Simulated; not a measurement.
# SrGe2Cd2, r2SCAN: a self-consistent calculation at fixed positions

Program: an electronic-structure code (development build), plane waves with its own PAW datasets. The cell matches entry 7222881 of the Crystallography Open Database, at 1.038 times its volume per atom.

## Input

Lengths are in Å, energies in eV and positions fractional. Keys for the starting density, mixing and convergence are left out.

```yaml
crystal:
  lattice:
    - [0.0, 4.617685, 0.0]
    - [4.617685, 0.0, 0.0]
    - [2.308842, 2.308842, -5.888561]
  atoms:
    - { symbol: Sr, position: [0.0, 0.0, 0.0] }
    - { symbol: Ge, position: [0.391, 0.391, 0.218] }
    - { symbol: Ge, position: [0.609, 0.609, 0.782] }
    - { symbol: Cd, position: [0.75, 0.25, 0.5] }
    - { symbol: Cd, position: [0.25, 0.75, 0.5] }
kpoints:
  mp_grid: { grid: [4, 4, 3], shift: [0.5, 0.5, 0.5] }
magnetization:
  spin_polarized: false
scf:
  occupations: { method: gaussian, width: 0.0614 }
  lower_state_search: "off"
hamiltonian:
  pseudopotentials: { kind: paw }
  xc: r2scan
basis:
  ecutwfc: 500
```

## Result

- Free energy: -28699.0922 eV per cell, -5739.8184 eV per atom (its zero depends on the PAW datasets)
- Energy extrapolated to zero smearing: -28699.0912 eV per cell
- Valence electrons: 78
- k-points at the start of the run: 16
- Spin: not polarised

Electrons near each atom are the smooth valence density's integral over a sphere (radii in Å: Sr 1.40, Ge 1.40, Cd 1.40). The spheres may overlap, only waves up to 11 Å⁻¹ are summed, and the values aren't ionic charges.

| Atom | Electrons |
|---|---|
| Sr 1 | 7.91 |
| Ge 2 | 12.90 |
| Ge 3 | 12.90 |
| Cd 4 | 18.71 |
| Cd 5 | 18.71 |

Long-wave Fourier components of the smooth valence density, as its integral over the cell times exp(-iG·r), in electrons:

| h k l | d, Å | Re | Im |
|---|---|---|---|
| 0 0 1 | 5.889 | -22.8 | 0.00 |
| 0 1 1 | 4.299 | -11.4 | 0.00 |
| 1 0 1 | 4.299 | -11.4 | 0.00 |
| 0 1 0 | 4.299 | -11.4 | 0.00 |
| 1 0 0 | 4.299 | -11.4 | 0.00 |
| 1 1 1 | 3.265 | -3.19 | 0.00 |
| 1 -1 0 | 3.265 | -3.22 | 0.00 |
| 0 1 2 | 2.991 | 13.6 | 0.00 |
| 0 1 -1 | 2.991 | 13.7 | 0.00 |
| 1 0 2 | 2.991 | 13.6 | 0.00 |
| 1 0 -1 | 2.991 | 13.7 | 0.00 |
| 0 0 2 | 2.944 | 13.2 | 0.00 |
| 1 1 2 | 2.856 | 34.1 | 0.00 |
| 1 1 0 | 2.856 | 34.1 | 0.00 |

This state isn't known to be the ground state.
